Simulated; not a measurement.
# Rh3LuB, a composed functional: a self-consistent calculation at fixed positions

Program: an electronic-structure code (development build), plane waves with its own PAW datasets. The cell is strained, with displaced atoms. It was generated, and needn't be a real material.

## Input

Lengths are in Å, energies in eV and positions fractional. Keys for the starting density, mixing and convergence are left out.

```yaml
crystal:
  lattice:
    - [4.225549, -0.00353, 0.084747]
    - [-0.00353, 4.136889, -0.004819]
    - [0.084747, -0.004819, 4.104577]
  atoms:
    - { symbol: Rh, position: [0.020971, 0.443801, 0.469134] }
    - { symbol: Rh, position: [0.500438, 0.971561, 0.467216] }
    - { symbol: Rh, position: [0.412837, 0.492107, 0.046383] }
    - { symbol: Lu, position: [0.978626, 0.983825, 0.991728] }
    - { symbol: B, position: [0.502443, 0.533272, 0.527872] }
kpoints:
  mp_grid: { grid: [4, 4, 5], shift: [0.0, 0.0, 0.5] }
magnetization:
  spin_polarized: false
scf:
  occupations: { method: cold, width: 0.0129 }
  lower_state_search: "off"
hamiltonian:
  pseudopotentials: { kind: paw }
  xc: { exchange: b88, correlation: lyp }
basis:
  ecutwfc: 420
```

## Result

- Free energy: -34165.6597 eV per cell, -6833.1319 eV per atom (its zero depends on the PAW datasets)
- Energy extrapolated to zero smearing: -34165.6597 eV per cell
- Valence electrons: 79
- k-points at the start of the run: 42
- Spin: not polarised

Electrons near each atom are the smooth valence density's integral over a sphere (radii in Å: Rh 1.40, Lu 1.40, B 1.15). The spheres may overlap, only waves up to 11 Å⁻¹ are summed, and the values aren't ionic charges.

| Atom | Electrons |
|---|---|
| Rh 1 | 16.64 |
| Rh 2 | 16.69 |
| Rh 3 | 16.74 |
| Lu 4 | 23.07 |
| B 5 | 3.63 |

Long-wave Fourier components of the smooth valence density, as its integral over the cell times exp(-iG·r), in electrons:

| h k l | d, Å | Re | Im |
|---|---|---|---|
| 1 0 0 | 4.223 | 6.51 | -5.94 |
| 0 1 0 | 4.137 | 5.44 | -0.40 |
| 0 0 1 | 4.102 | 4.84 | -7.65 |
| 1 0 1 | 3.004 | 7.65 | 1.67 |
| 1 -1 0 | 2.958 | 7.86 | 12.8 |
| 1 1 0 | 2.953 | 5.87 | 5.40 |
| 0 1 -1 | 2.916 | 8.18 | -0.81 |
| 0 1 1 | 2.909 | 6.96 | 6.05 |
| 1 0 -1 | 2.884 | 11.4 | -4.99 |
| 1 -1 1 | 2.434 | 39.5 | 0.66 |
| 1 1 1 | 2.428 | 37.7 | 14.0 |
| 1 1 -1 | 2.367 | 35.6 | 9.30 |
| 1 -1 -1 | 2.365 | 34.0 | -3.14 |
| 2 0 0 | 2.111 | 31.0 | 7.93 |

This state isn't known to be the ground state.
